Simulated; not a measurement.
# Ta2S8Lu2, a composed functional: a self-consistent calculation at fixed positions

Program: an electronic-structure code (development build), plane waves with its own PAW datasets. The cell is a known structure type with other elements put in, at an estimated volume. It was generated, and needn't be a real material.

## Input

Lengths are in Å, energies in eV and positions fractional. Keys for the starting density, mixing and convergence are left out.

```yaml
crystal:
  lattice:
    - [6.328047, 0.0, 0.0]
    - [0.0, 6.50527, 0.0]
    - [-0.711326, 0.0, 6.064351]
  atoms:
    - { symbol: Ta, position: [0.25, 0.3086, 0.0] }
    - { symbol: Ta, position: [0.75, 0.6914, 0.0] }
    - { symbol: S, position: [0.4943, 0.4363, 0.2708] }
    - { symbol: S, position: [0.0057, 0.4363, 0.7292] }
    - { symbol: S, position: [0.5057, 0.5637, 0.7292] }
    - { symbol: S, position: [0.9943, 0.5637, 0.2708] }
    - { symbol: S, position: [0.1031, 0.0862, 0.2539] }
    - { symbol: S, position: [0.3969, 0.0862, 0.7461] }
    - { symbol: S, position: [0.8969, 0.9138, 0.7461] }
    - { symbol: S, position: [0.6031, 0.9138, 0.2539] }
    - { symbol: Lu, position: [0.25, 0.7651, 0.5] }
    - { symbol: Lu, position: [0.75, 0.2349, 0.5] }
kpoints:
  mp_grid: { grid: [3, 3, 3], shift: [0.5, 0.5, 0.5] }
magnetization:
  spin_polarized: false
scf:
  occupations: { method: fermi_dirac }
  lower_state_search: "off"
hamiltonian:
  pseudopotentials: { kind: paw }
  xc: { exchange: { rpbe: 0.79, b88: 0.21 }, correlation: pbe }
basis:
  ecutwfc: 420
```

## Result

- Free energy: -56653.4025 eV per cell, -4721.1169 eV per atom (its zero depends on the PAW datasets)
- Energy extrapolated to zero smearing: -56653.3929 eV per cell
- Valence electrons: 124
- k-points at the start of the run: 10
- Spin: not polarised

Electrons near each atom are the smooth valence density's integral over a sphere (radii in Å: Ta 1.40, S 1.32, Lu 1.40). The spheres may overlap, only waves up to 11 Å⁻¹ are summed, and the values aren't ionic charges.

| Atom | Electrons |
|---|---|
| Ta 1 | 11.26 |
| Ta 2 | 11.26 |
| S 3 | 5.63 |
| S 4 | 5.63 |
| S 5 | 5.63 |
| S 6 | 5.63 |
| S 7 | 5.40 |
| S 8 | 5.40 |
| S 9 | 5.40 |
| S 10 | 5.40 |
| Lu 11 | 23.01 |
| Lu 12 | 23.01 |

Long-wave Fourier components of the smooth valence density, as its integral over the cell times exp(-iG·r), in electrons:

| h k l | d, Å | Re | Im |
|---|---|---|---|
| 0 1 0 | 6.505 | -4.67 | 0.00 |
| 0 0 1 | 6.064 | -26.3 | 0.00 |
| 1 1 0 | 4.520 | 18.2 | 0.00 |
| 1 -1 0 | 4.520 | -18.2 | 0.00 |
| 0 1 1 | 4.436 | -8.65 | 0.00 |
| 0 1 -1 | 4.436 | -8.65 | 0.00 |
| 1 1 -1 | 3.779 | -52.9 | 0.00 |
| 1 -1 -1 | 3.779 | 52.9 | 0.00 |
| 1 1 1 | 3.487 | -51.0 | 0.00 |
| 1 -1 1 | 3.487 | 51.0 | 0.00 |
| 0 2 0 | 3.253 | -31.9 | 0.00 |
| 2 0 0 | 3.143 | -34.2 | 0.00 |
| 0 0 2 | 3.032 | 26.1 | 0.00 |
| 2 0 -1 | 2.933 | 29.3 | 0.00 |

This state isn't known to be the ground state.
